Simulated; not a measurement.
# Cr3P3Pt3, r2SCAN with spin-orbit coupling: a self-consistent calculation at fixed positions

Program: an electronic-structure code (development build), plane waves with its own PAW datasets. The cell is a known structure type with other elements put in, at an estimated volume. It was generated, and needn't be a real material.

## Input

Lengths are in Å, energies in eV and positions fractional. Keys for the starting density, mixing and convergence are left out.

```yaml
crystal:
  lattice:
    - [6.468014, 0.0, 0.0]
    - [-3.234007, 5.601465, 0.0]
    - [0.0, 0.0, 3.324663]
  atoms:
    - { symbol: Cr, position: [0.2536, 0.0, 0.0] }
    - { symbol: Cr, position: [0.7464, 0.7464, 0.0] }
    - { symbol: Cr, position: [0.0, 0.2536, 0.0] }
    - { symbol: P, position: [0.3333, 0.6667, 0.0] }
    - { symbol: P, position: [0.6667, 0.3333, 0.0] }
    - { symbol: Pt, position: [0.5937, 0.0, 0.5] }
    - { symbol: Pt, position: [0.4063, 0.4063, 0.5] }
    - { symbol: Pt, position: [0.0, 0.5937, 0.5] }
    - { symbol: P, position: [0.0, 0.0, 0.5] }
kpoints:
  mp_grid: { grid: [3, 3, 5], shift: [0.0, 0.0, 0.5] }
magnetization:
  noncollinear: true
  spin_orbit: true
scf:
  occupations: { method: fermi_dirac }
hamiltonian:
  pseudopotentials: { kind: paw_fr }
  xc: r2scan
basis:
  ecutwfc: 500
```

## Result

- Free energy: -49958.7385 eV per cell, -5550.9709 eV per atom (its zero depends on the PAW datasets)
- Energy extrapolated to zero smearing: -49958.6032 eV per cell
- Valence electrons: 111
- k-points at the start of the run: 12
- Spin: spinor wavefunctions, with every site's spin moment under 0.01 μB

Electrons near each atom are the smooth valence density's integral over a sphere (radii in Å: Cr 1.40, P 1.39, Pt 1.40). The spheres may overlap, only waves up to 11 Å⁻¹ are summed, and the values aren't ionic charges.

| Atom | Electrons |
|---|---|
| Cr 1 | 13.74 |
| Cr 2 | 13.74 |
| Cr 3 | 13.74 |
| P 4 | 5.00 |
| P 5 | 5.00 |
| Pt 6 | 17.15 |
| Pt 7 | 17.15 |
| Pt 8 | 17.15 |
| P 9 | 5.37 |

Long-wave Fourier components of the smooth valence density, as its integral over the cell times exp(-iG·r), in electrons:

| h k l | d, Å | Re | Im |
|---|---|---|---|
| 0 1 0 | 5.601 | 1.55 | 0.00 |
| 1 0 0 | 5.601 | 1.55 | 0.00 |
| 1 -1 0 | 5.601 | 1.54 | 0.00 |
| 0 0 1 | 3.325 | -3.40 | 0.00 |
| 1 1 0 | 3.234 | -19.0 | 3.42 |
| 1 -2 0 | 3.234 | -19.0 | 3.42 |
| 2 -1 0 | 3.234 | -19.0 | -3.42 |
| 0 1 1 | 2.859 | 12.4 | 0.00 |
| 0 1 -1 | 2.859 | 12.4 | 0.00 |
| 1 0 1 | 2.859 | 12.4 | 0.00 |
| 1 0 -1 | 2.859 | 12.4 | 0.00 |
| 1 -1 1 | 2.859 | 12.4 | 0.00 |
| 1 -1 -1 | 2.859 | 12.4 | 0.00 |
| 0 2 0 | 2.801 | 9.06 | 0.00 |

A later search on this cell and these settings reached a state 124 meV per atom lower, so the state above isn't the ground state.
